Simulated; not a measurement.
# I4Ca2, PBEsol: a self-consistent calculation at fixed positions

Program: an electronic-structure code (development build), plane waves with its own PAW datasets. The cell is a known structure type with other elements put in, at an estimated volume. It was generated, and needn't be a real material.

## Input

Lengths are in Å, energies in eV and positions fractional. Keys for the starting density, mixing and convergence are left out.

```yaml
crystal:
  lattice:
    - [-2.737834, 4.125503, 4.792381]
    - [5.475667, 0.0, 0.0]
    - [2.737834, 4.125503, -4.792381]
  atoms:
    - { symbol: I, position: [0.216, 0.165, 0.886] }
    - { symbol: I, position: [0.614, 0.165, 0.284] }
    - { symbol: I, position: [0.784, 0.835, 0.114] }
    - { symbol: I, position: [0.386, 0.835, 0.716] }
    - { symbol: Ca, position: [0.788, 0.538, 0.712] }
    - { symbol: Ca, position: [0.212, 0.462, 0.288] }
kpoints:
  mp_grid: { grid: [3, 4, 3], shift: [0.0, 0.5, 0.0] }
magnetization:
  spin_polarized: false
scf:
  occupations: { method: fermi_dirac }
  lower_state_search: "off"
hamiltonian:
  pseudopotentials: { kind: paw }
  xc: pbesol
basis:
  ecutwfc: 420
```

## Result

- Free energy: -33319.7487 eV per cell, -5553.2914 eV per atom (its zero depends on the PAW datasets)
- Energy extrapolated to zero smearing: -33319.7198 eV per cell
- Valence electrons: 88
- k-points at the start of the run: 12
- Spin: not polarised

Electrons near each atom are the smooth valence density's integral over a sphere (radii in Å: I 1.40, Ca 1.40). The spheres may overlap, only waves up to 11 Å⁻¹ are summed, and the values aren't ionic charges.

| Atom | Electrons |
|---|---|
| I 1 | 15.12 |
| I 2 | 15.12 |
| I 3 | 15.12 |
| I 4 | 15.12 |
| Ca 5 | 8.19 |
| Ca 6 | 8.19 |

Long-wave Fourier components of the smooth valence density, as the integral over the cell of the density times exp(-iG·r), in electrons:

| h k l | d, Å | Re | Im |
|---|---|---|---|
| 0 0 1 | 6.253 | 12.3 | 0.00 |
| 1 0 0 | 6.253 | -12.3 | 0.00 |
| 1 0 -1 | 4.792 | -13.2 | 0.00 |
| 0 1 0 | 4.755 | 13.5 | 0.00 |
| 1 -1 -1 | 4.755 | 13.5 | 0.00 |
| 1 0 1 | 4.125 | 27.1 | 0.00 |
| 1 1 0 | 3.304 | -17.4 | 0.00 |
| 0 1 -1 | 3.304 | 17.4 | 0.00 |
| 1 -1 -2 | 3.304 | 17.4 | 0.00 |
| 2 -1 -1 | 3.304 | -17.4 | 0.00 |
| 0 0 2 | 3.127 | -26.3 | 0.00 |
| 2 0 0 | 3.127 | -26.3 | 0.00 |
| 0 1 2 | 3.116 | 28.1 | 0.00 |
| 1 1 1 | 3.116 | 28.1 | 0.00 |

This state isn't known to be the ground state.
